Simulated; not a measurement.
# Sb8Ba4, PBE: a self-consistent calculation at fixed positions

Program: an electronic-structure code (development build), plane waves with its own PAW datasets. The cell is a known structure type with other elements put in, then strained and with its atoms displaced. It was generated, and needn't be a real material.

## Input

Lengths are in Å, energies in eV and positions fractional. Keys for the starting density, mixing and convergence are left out.

```yaml
crystal:
  lattice:
    - [7.888004, 0.059365, -0.129147]
    - [0.03555, 4.926788, -0.0156]
    - [-0.154787, -0.031222, 9.520034]
  atoms:
    - { symbol: Sb, position: [0.999683, 0.259597, 0.851021] }
    - { symbol: Sb, position: [0.485374, 0.752593, 0.347896] }
    - { symbol: Sb, position: [0.489861, 0.254146, 0.671371] }
    - { symbol: Sb, position: [0.008049, 0.735989, 0.138287] }
    - { symbol: Ba, position: [0.214152, 0.272338, 0.113067] }
    - { symbol: Ba, position: [0.273995, 0.729728, 0.61859] }
    - { symbol: Ba, position: [0.735644, 0.282874, 0.380973] }
    - { symbol: Ba, position: [0.789826, 0.727493, 0.909876] }
    - { symbol: Sb, position: [0.146329, 0.276174, 0.43149] }
    - { symbol: Sb, position: [0.392661, 0.74118, 0.927936] }
    - { symbol: Sb, position: [0.630967, 0.23869, 0.056378] }
    - { symbol: Sb, position: [0.864398, 0.790922, 0.572003] }
kpoints:
  mp_grid: { grid: [3, 4, 2], shift: [0.5, 0.0, 0.0] }
magnetization:
  spin_polarized: false
scf:
  occupations: { method: fermi_dirac }
  lower_state_search: "off"
hamiltonian:
  pseudopotentials: { kind: paw }
  xc: pbe
basis:
  ecutwfc: 420
```

## Result

- Free energy: -75671.5376 eV per cell, -6305.9615 eV per atom (its zero depends on the PAW datasets)
- Energy extrapolated to zero smearing: -75671.3772 eV per cell
- Valence electrons: 160
- k-points at the start of the run: 14
- Spin: not polarised

Electrons near each atom are the smooth valence density's integral over a sphere (radii in Å: Sb 1.40, Ba 1.40). The spheres may overlap, only waves up to 11 Å⁻¹ are summed, and the values aren't ionic charges.

| Atom | Electrons |
|---|---|
| Sb 1 | 13.11 |
| Sb 2 | 13.05 |
| Sb 3 | 13.04 |
| Sb 4 | 13.23 |
| Ba 5 | 7.62 |
| Ba 6 | 7.61 |
| Ba 7 | 7.52 |
| Ba 8 | 7.69 |
| Sb 9 | 13.06 |
| Sb 10 | 13.05 |
| Sb 11 | 13.07 |
| Sb 12 | 13.03 |

Long-wave Fourier components of the smooth valence density, as the integral over the cell of the density times exp(-iG·r), in electrons:

| h k l | d, Å | Re | Im |
|---|---|---|---|
| 0 0 1 | 9.516 | 4.25 | 1.99 |
| 1 0 0 | 7.884 | -0.66 | -1.89 |
| 1 0 -1 | 6.171 | 2.78 | 5.11 |
| 1 0 1 | 5.976 | 0.55 | 1.87 |
| 0 1 0 | 4.926 | -4.61 | -0.06 |
| 0 0 2 | 4.758 | 19.9 | 1.61 |
| 0 1 -1 | 4.386 | -5.84 | -1.97 |
| 0 1 1 | 4.364 | 2.60 | 1.37 |
| 1 1 0 | 4.205 | -1.75 | 3.24 |
| 1 -1 0 | 4.151 | -0.27 | 5.09 |
| 1 0 -2 | 4.134 | 0.29 | 7.26 |
| 1 0 2 | 4.016 | 6.31 | -0.17 |
| 2 0 0 | 3.942 | 20.9 | 3.17 |
| 1 1 -1 | 3.879 | 12.7 | -2.22 |

This state isn't known to be the ground state.
